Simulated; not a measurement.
# Te6Cr2Ge2, r2SCAN: a self-consistent calculation at fixed positions

Program: an electronic-structure code (development build), plane waves with its own PAW datasets. The cell is a slab in vacuum. It was generated, and needn't be a real material.

## Input

Lengths are in Å, energies in eV and positions fractional. Keys for the starting density, mixing and convergence are left out.

```yaml
crystal:
  lattice:
    - [6.694881, 0.0, 0.0]
    - [3.358831, 6.914809, 0.0]
    - [0.0, 0.0, 21.47336469]
  atoms:
    - { symbol: Te, position: [0.676352, 0.71888, 0.40606594] }
    - { symbol: Te, position: [0.25311, 0.638611, 0.49596482] }
    - { symbol: Te, position: [0.823773, 0.587291, 0.55650852] }
    - { symbol: Te, position: [0.183409, 0.218228, 0.43242631] }
    - { symbol: Te, position: [0.219687, 0.045548, 0.60361342] }
    - { symbol: Te, position: [0.665866, 0.090617, 0.53103915] }
    - { symbol: Cr, position: [0.470851, 0.873947, 0.5005196] }
    - { symbol: Cr, position: [0.059313, 0.767858, 0.60416078] }
    - { symbol: Ge, position: [0.884667, 0.108803, 0.43110074] }
    - { symbol: Ge, position: [0.020143, 0.779327, 0.39583922] }
kpoints:
  mp_grid: { grid: [3, 3, 1], shift: [0.0, 0.5, 0.0] }
magnetization:
  spin_polarized: false
scf:
  occupations: { method: fermi_dirac }
  lower_state_search: "off"
hamiltonian:
  pseudopotentials: { kind: paw }
  xc: r2scan
efield:
  axis: 3
  dipole_correction: true
basis:
  ecutwfc: 500
```

## Result

- Free energy: -57333.1656 eV per cell, -5733.3166 eV per atom (its zero depends on the PAW datasets)
- Energy extrapolated to zero smearing: -57332.9331 eV per cell
- Valence electrons: 152
- k-points at the start of the run: 5
- Spin: not polarised

Electrons near each atom are the smooth valence density's integral over a sphere (radii in Å: Te 1.40, Cr 1.40, Ge 1.40). The spheres may overlap, only waves up to 11 Å⁻¹ are summed, and the values aren't ionic charges.

| Atom | Electrons |
|---|---|
| Te 1 | 14.19 |
| Te 2 | 14.14 |
| Te 3 | 14.03 |
| Te 4 | 14.06 |
| Te 5 | 14.04 |
| Te 6 | 14.09 |
| Cr 7 | 13.34 |
| Cr 8 | 12.90 |
| Ge 9 | 12.92 |
| Ge 10 | 12.95 |

Long-wave Fourier components of the smooth valence density, as the integral over the cell of the density times exp(-iG·r), in electrons:

| h k l | d, Å | Re | Im |
|---|---|---|---|
| 0 0 1 | 21.473 | -135 | -3.38 |
| 0 0 2 | 10.737 | 89.9 | 6.07 |
| 0 0 3 | 7.158 | -35.7 | -7.27 |
| 0 1 0 | 6.915 | 27.1 | 32.8 |
| 0 1 1 | 6.582 | -22.9 | -25.2 |
| 0 1 -1 | 6.582 | -23.5 | -29.8 |
| 1 1 0 | 6.030 | -8.77 | -2.11 |
| 1 0 0 | 6.022 | 22.0 | -3.43 |
| 0 1 2 | 5.814 | 14.4 | 12.2 |
| 0 1 -2 | 5.814 | 11.9 | 16.5 |
| 1 1 1 | 5.805 | 9.34 | 3.10 |
| 1 1 -1 | 5.805 | 6.52 | 0.12 |
| 1 0 1 | 5.798 | -7.87 | 1.01 |
| 1 0 -1 | 5.798 | -23.9 | 3.16 |

This state isn't known to be the ground state. Spin polarisation was switched off, and a magnetic state may lie much lower.
